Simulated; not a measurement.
# Si2Ir2Tb, PBE: a self-consistent calculation at fixed positions

Program: an electronic-structure code (development build), plane waves with its own PAW datasets. The cell is strained, with displaced atoms. It was generated, and needn't be a real material.

## Input

Lengths are in Å, energies in eV and positions fractional. Keys for the starting density, mixing and convergence are left out.

```yaml
crystal:
  lattice:
    - [0.021922, 3.975003, -0.054384]
    - [3.769726, 0.021922, -0.034428]
    - [1.938177, 2.065366, -5.041281]
  atoms:
    - { symbol: Si, position: [0.363442, 0.392767, 0.294033] }
    - { symbol: Si, position: [0.602722, 0.544975, 0.746269] }
    - { symbol: Ir, position: [0.723397, 0.195663, 0.500357] }
    - { symbol: Ir, position: [0.258779, 0.7484, 0.526294] }
    - { symbol: Tb, position: [0.023637, 0.974626, 0.993547] }
kpoints:
  mp_grid: { grid: [5, 5, 4], shift: [0.5, 0.0, 0.0] }
magnetization:
  spin_polarized: true
scf:
  occupations: { method: fermi_dirac }
hamiltonian:
  pseudopotentials: { kind: paw }
  xc: pbe
basis:
  ecutwfc: 420
```

## Result

- Free energy: -35087.8630 eV per cell, -7017.5726 eV per atom (its zero depends on the PAW datasets)
- Energy extrapolated to zero smearing: -35087.7637 eV per cell
- Valence electrons: 61
- k-points at the start of the run: 51
- Spin: collinear
- Total spin moment of the cell: about 5.9 μB

Electrons near each atom are the smooth valence density's integral over a sphere (radii in Å: Si 1.40, Ir 1.40, Tb 1.40). The spheres may overlap, only waves up to 11 Å⁻¹ are summed, and the values aren't ionic charges. The spin moments are the program's own, from other spheres that don't overlap.

| Atom | Electrons | Spin moment, μB |
|---|---|---|
| Si 1 | 4.85 | 0.00 |
| Si 2 | 4.74 | 0.00 |
| Ir 3 | 16.87 | 0.02 |
| Ir 4 | 16.90 | 0.02 |
| Tb 5 | 16.93 | 5.83 |

Long-wave Fourier components of the smooth valence density, as the integral over the cell of the density times exp(-iG·r), in electrons:

| h k l | d, Å | Re | Im |
|---|---|---|---|
| 0 0 1 | 4.995 | -12.9 | 3.04 |
| 1 0 1 | 3.727 | 15.9 | -1.55 |
| 1 0 0 | 3.659 | 7.93 | -2.41 |
| 0 1 1 | 3.547 | 6.10 | 2.00 |
| 0 1 0 | 3.506 | 13.6 | 2.15 |
| 1 1 1 | 2.750 | -4.81 | -1.71 |
| 1 -1 0 | 2.720 | -6.23 | -1.20 |
| 1 0 2 | 2.587 | 6.79 | -0.36 |
| 1 0 -1 | 2.519 | 11.1 | -1.57 |
| 0 1 2 | 2.517 | 16.0 | 2.32 |
| 0 0 2 | 2.498 | 24.3 | -1.56 |
| 0 1 -1 | 2.474 | 9.01 | 1.02 |
| 1 1 2 | 2.441 | 23.0 | 1.75 |
| 1 -1 1 | 2.395 | 24.0 | -5.56 |

This state isn't known to be the ground state. An open f shell has many self-consistent states, and a run often ends in a higher one.
